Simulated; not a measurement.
# AuSi2, PBEsol: a self-consistent calculation at fixed positions

Program: an electronic-structure code (development build), plane waves with its own PAW datasets. The cell is a known structure type with other elements put in, then strained and with its atoms displaced. It was generated, and needn't be a real material.

## Input

Lengths are in Å, energies in eV and positions fractional. Keys for the starting density, mixing and convergence are left out.

```yaml
crystal:
  lattice:
    - [0.025979, 2.972762, 2.973526]
    - [2.972659, 0.01435, 2.985156]
    - [2.969138, 2.980871, 0.017871]
  atoms:
    - { symbol: Au, position: [0.015107, 0.997639, 0.985593] }
    - { symbol: Si, position: [0.25088, 0.248874, 0.250208] }
    - { symbol: Si, position: [0.758939, 0.746532, 0.733267] }
kpoints:
  mp_grid: { grid: [5, 5, 5], shift: [0.0, 0.5, 0.0] }
magnetization:
  spin_polarized: false
scf:
  occupations: { method: fermi_dirac }
  lower_state_search: "off"
hamiltonian:
  pseudopotentials: { kind: paw }
  xc: pbesol
basis:
  ecutwfc: 420
```

## Result

- Free energy: -14249.4711 eV per cell, -4749.8237 eV per atom (its zero depends on the PAW datasets)
- Energy extrapolated to zero smearing: -14249.4425 eV per cell
- Valence electrons: 27
- k-points at the start of the run: 63
- Spin: not polarised

Electrons near each atom are the smooth valence density's integral over a sphere (radii in Å: Au 1.40, Si 1.40). The spheres may overlap, only waves up to 11 Å⁻¹ are summed, and the values aren't ionic charges.

| Atom | Electrons |
|---|---|
| Au 1 | 18.24 |
| Si 2 | 3.33 |
| Si 3 | 3.33 |

Long-wave Fourier components of the smooth valence density, as its integral over the cell times exp(-iG·r), in electrons:

| h k l | d, Å | Re | Im |
|---|---|---|---|
| 1 1 1 | 3.447 | 13.1 | 0.14 |
| 0 1 0 | 3.425 | 12.9 | 0.19 |
| 0 0 1 | 3.420 | 12.7 | 1.16 |
| 1 0 0 | 3.407 | 12.9 | -1.23 |
| 1 1 0 | 2.970 | 9.51 | -0.89 |
| 1 0 1 | 2.970 | 9.54 | -0.09 |
| 0 1 1 | 2.958 | 9.47 | 1.08 |
| 1 2 1 | 2.106 | 7.79 | 0.20 |
| 1 1 2 | 2.104 | 7.73 | 0.78 |
| 2 1 1 | 2.102 | 7.74 | -0.64 |
| 0 1 -1 | 2.098 | 7.69 | -0.58 |
| 1 -1 0 | 2.088 | 7.60 | -0.83 |
| 1 0 -1 | 2.086 | 7.49 | -1.39 |
| 2 2 1 | 1.798 | 5.61 | -0.40 |

This state isn't known to be the ground state.
